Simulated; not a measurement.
# La4Co4Al2C2, r2SCAN: a self-consistent calculation at fixed positions

Program: an electronic-structure code (development build), plane waves with its own PAW datasets. The cell is a slab in vacuum. It was generated, and needn't be a real material.

## Input

Lengths are in Å, energies in eV and positions fractional. Keys for the starting density, mixing and convergence are left out.

```yaml
crystal:
  lattice:
    - [8.670187, 0.0, 0.0]
    - [-0.020177, -4.202569, 0.0]
    - [0.0, 0.0, 17.72215]
  atoms:
    - { symbol: La, position: [0.40539, 0.920445, 0.147462] }
    - { symbol: La, position: [0.907165, 0.468783, 0.316126] }
    - { symbol: La, position: [0.795175, 0.886483, 0.138894] }
    - { symbol: La, position: [0.292617, 0.432402, 0.294244] }
    - { symbol: Co, position: [0.105566, 0.888981, 0.077132] }
    - { symbol: Co, position: [0.606975, 0.395667, 0.241015] }
    - { symbol: Co, position: [0.62068, 0.437423, 0.039071] }
    - { symbol: Co, position: [0.112253, 0.914534, 0.208856] }
    - { symbol: Al, position: [0.09211, 0.413565, 0.134216] }
    - { symbol: Al, position: [0.601908, 0.932453, 0.302087] }
    - { symbol: C, position: [0.632019, 0.404217, 0.133997] }
    - { symbol: C, position: [0.107718, 0.882375, 0.30915] }
kpoints:
  mp_grid: { grid: [2, 4, 1], shift: [0.5, 0.0, 0.0] }
magnetization:
  spin_polarized: false
scf:
  occupations: { method: fermi_dirac }
  lower_state_search: "off"
hamiltonian:
  pseudopotentials: { kind: paw }
  xc: r2scan
basis:
  ecutwfc: 500
```

## Result

- Free energy: -47163.1801 eV per cell, -3930.2650 eV per atom (its zero depends on the PAW datasets)
- Energy extrapolated to zero smearing: -47162.9359 eV per cell
- Valence electrons: 126
- k-points at the start of the run: 4
- Spin: not polarised

Electrons near each atom are the smooth valence density's integral over a sphere (radii in Å: La 1.40, Co 1.39, Al 1.40, C 1.06). The spheres may overlap, only waves up to 11 Å⁻¹ are summed, and the values aren't ionic charges.

| Atom | Electrons |
|---|---|
| La 1 | 8.27 |
| La 2 | 8.23 |
| La 3 | 8.31 |
| La 4 | 8.31 |
| Co 5 | 16.67 |
| Co 6 | 17.10 |
| Co 7 | 16.81 |
| Co 8 | 17.34 |
| Al 9 | 2.36 |
| Al 10 | 2.19 |
| C 11 | 3.99 |
| C 12 | 3.75 |

Long-wave Fourier components of the smooth valence density, as its integral over the cell times exp(-iG·r), in electrons:

| h k l | d, Å | Re | Im |
|---|---|---|---|
| 0 0 1 | 17.722 | 44.7 | -93.1 |
| 0 0 2 | 8.861 | -31.5 | -40.0 |
| 1 0 0 | 8.670 | 1.35 | 1.12 |
| 1 0 1 | 7.788 | -6.70 | 0.77 |
| 1 0 -1 | 7.788 | -0.67 | 7.58 |
| 1 0 2 | 6.197 | -3.48 | 7.73 |
| 1 0 -2 | 6.197 | -2.90 | 6.87 |
| 0 0 3 | 5.907 | -0.87 | 1.31 |
| 1 0 3 | 4.882 | -0.56 | 0.76 |
| 1 0 -3 | 4.882 | -4.90 | 11.2 |
| 0 0 4 | 4.431 | 11.3 | -20.6 |
| 2 0 0 | 4.335 | 5.30 | -48.0 |
| 2 0 1 | 4.211 | -27.3 | -32.9 |
| 2 0 -1 | 4.211 | 33.0 | -26.0 |

This state isn't known to be the ground state.
